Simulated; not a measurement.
# Co4Sb8, r2SCAN: a self-consistent calculation at fixed positions

Program: an electronic-structure code (development build), plane waves with its own PAW datasets. The cell is a known structure type with other elements put in, then strained and with its atoms displaced. It was generated, and needn't be a real material.

## Input

Lengths are in Å, energies in eV and positions fractional. Keys for the starting density, mixing and convergence are left out.

```yaml
crystal:
  lattice:
    - [6.426631, -0.041309, -0.027058]
    - [-0.041309, 6.616881, 0.079126]
    - [-0.027058, 0.079126, 6.348265]
  atoms:
    - { symbol: Co, position: [0.990849, 0.993717, 0.99952] }
    - { symbol: Co, position: [0.49357, 0.998315, 0.49105] }
    - { symbol: Co, position: [0.507054, 0.496552, 0.000734] }
    - { symbol: Co, position: [0.991849, 0.496727, 0.494274] }
    - { symbol: Sb, position: [0.378569, 0.381163, 0.378183] }
    - { symbol: Sb, position: [0.113862, 0.61145, 0.873663] }
    - { symbol: Sb, position: [0.886311, 0.110102, 0.605717] }
    - { symbol: Sb, position: [0.619147, 0.880825, 0.115931] }
    - { symbol: Sb, position: [0.618161, 0.61808, 0.617514] }
    - { symbol: Sb, position: [0.880748, 0.384484, 0.125316] }
    - { symbol: Sb, position: [0.12231, 0.877717, 0.389608] }
    - { symbol: Sb, position: [0.380874, 0.11204, 0.872292] }
kpoints:
  mp_grid: { grid: [3, 3, 3], shift: [0.5, 0.0, 0.5] }
magnetization:
  spin_polarized: false
scf:
  occupations: { method: methfessel_paxton, width: 0.0797 }
  lower_state_search: "off"
hamiltonian:
  pseudopotentials: { kind: paw }
  xc: r2scan
basis:
  ecutwfc: 500
```

## Result

- Free energy: -72515.9658 eV per cell, -6042.9971 eV per atom (its zero depends on the PAW datasets)
- Energy extrapolated to zero smearing: -72515.9636 eV per cell
- Valence electrons: 188
- k-points at the start of the run: 14
- Spin: not polarised

Electrons near each atom are the smooth valence density's integral over a sphere (radii in Å: Co 1.39, Sb 1.40). The spheres may overlap, only waves up to 11 Å⁻¹ are summed, and the values aren't ionic charges.

| Atom | Electrons |
|---|---|
| Co 1 | 16.52 |
| Co 2 | 16.60 |
| Co 3 | 16.57 |
| Co 4 | 16.63 |
| Sb 5 | 13.13 |
| Sb 6 | 13.12 |
| Sb 7 | 13.15 |
| Sb 8 | 13.16 |
| Sb 9 | 13.14 |
| Sb 10 | 13.17 |
| Sb 11 | 13.18 |
| Sb 12 | 13.11 |

Long-wave Fourier components of the smooth valence density, as the integral over the cell of the density times exp(-iG·r), in electrons:

| h k l | d, Å | Re | Im |
|---|---|---|---|
| 0 1 0 | 6.615 | -0.01 | 1.01 |
| 1 0 0 | 6.426 | 0.45 | 1.40 |
| 0 0 1 | 6.347 | -2.16 | -1.28 |
| 1 -1 0 | 4.638 | 0.03 | -1.62 |
| 0 1 1 | 4.636 | -1.99 | 1.07 |
| 1 1 0 | 4.581 | -1.21 | -1.05 |
| 1 0 -1 | 4.534 | -2.35 | 1.88 |
| 0 1 -1 | 4.525 | 0.30 | -0.25 |
| 1 0 1 | 4.497 | 0.21 | 2.50 |
| 1 -1 -1 | 3.787 | 21.7 | -0.98 |
| 1 1 1 | 3.734 | 21.1 | 2.52 |
| 1 -1 1 | 3.704 | 23.9 | 1.93 |
| 1 1 -1 | 3.695 | 21.9 | 2.11 |
| 0 2 0 | 3.308 | 61.7 | 2.81 |

This state isn't known to be the ground state. Spin polarisation was switched off, and a magnetic state may lie much lower.
